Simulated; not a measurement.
# Au2Al4, PBEsol with spin-orbit coupling: a self-consistent calculation at fixed positions

Program: an electronic-structure code (development build), plane waves with its own PAW datasets. The cell is strained, with displaced atoms. It was generated, and needn't be a real material.

## Input

Lengths are in Å, energies in eV and positions fractional. Keys for the starting density, mixing and convergence are left out.

```yaml
crystal:
  lattice:
    - [-2.997024, -0.010628, 2.992559]
    - [2.936532, -0.008747, 2.932067]
    - [0.001881, 5.993468, -0.019375]
  atoms:
    - { symbol: Au, position: [0.000267, 0.988335, 0.016245] }
    - { symbol: Au, position: [0.479513, 0.492961, 0.537968] }
    - { symbol: Al, position: [0.026843, 0.480122, 0.250451] }
    - { symbol: Al, position: [0.511056, 0.003701, 0.746481] }
    - { symbol: Al, position: [0.986071, 0.485512, 0.767376] }
    - { symbol: Al, position: [0.49991, 0.990075, 0.227797] }
kpoints:
  mp_grid: { grid: [4, 4, 3], shift: [0.0, 0.5, 0.5] }
magnetization:
  noncollinear: true
  spin_orbit: true
scf:
  occupations: { method: gaussian, width: 0.1328 }
hamiltonian:
  pseudopotentials: { kind: paw_fr }
  xc: pbesol
basis:
  ecutwfc: 420
```

## Result

- Free energy: -28188.3013 eV per cell, -4698.0502 eV per atom (its zero depends on the PAW datasets)
- Energy extrapolated to zero smearing: -28188.2959 eV per cell
- Valence electrons: 50
- k-points at the start of the run: 24
- Spin: spinor wavefunctions, with every site's spin moment under 0.01 μB

Electrons near each atom are the smooth valence density's integral over a sphere (radii in Å: Au 1.40, Al 1.40). The spheres may overlap, only waves up to 11 Å⁻¹ are summed, and the values aren't ionic charges.

| Atom | Electrons |
|---|---|
| Au 1 | 18.35 |
| Au 2 | 18.26 |
| Al 3 | 2.26 |
| Al 4 | 2.39 |
| Al 5 | 2.35 |
| Al 6 | 2.25 |

Long-wave Fourier components of the smooth valence density, as its integral over the cell times exp(-iG·r), in electrons:

| h k l | d, Å | Re | Im |
|---|---|---|---|
| 0 0 1 | 5.993 | 0.82 | 2.27 |
| 1 0 0 | 4.235 | 0.10 | -1.95 |
| 0 1 0 | 4.150 | -0.01 | 0.20 |
| 1 0 -1 | 3.467 | 25.5 | 6.08 |
| 1 0 1 | 3.451 | 25.6 | -2.80 |
| 0 1 -1 | 3.418 | 25.1 | 5.90 |
| 0 1 1 | 3.405 | 25.6 | -2.90 |
| 0 0 2 | 2.997 | 19.8 | -7.82 |
| 1 -1 0 | 2.966 | 21.2 | 0.31 |
| 1 1 0 | 2.962 | 21.1 | 2.78 |
| 1 1 -1 | 2.662 | 0.62 | -2.38 |
| 1 -1 -1 | 2.659 | 0.37 | -2.96 |
| 1 -1 1 | 2.658 | -0.04 | -0.24 |
| 1 1 1 | 2.648 | -0.05 | 0.33 |

This state isn't known to be the ground state.
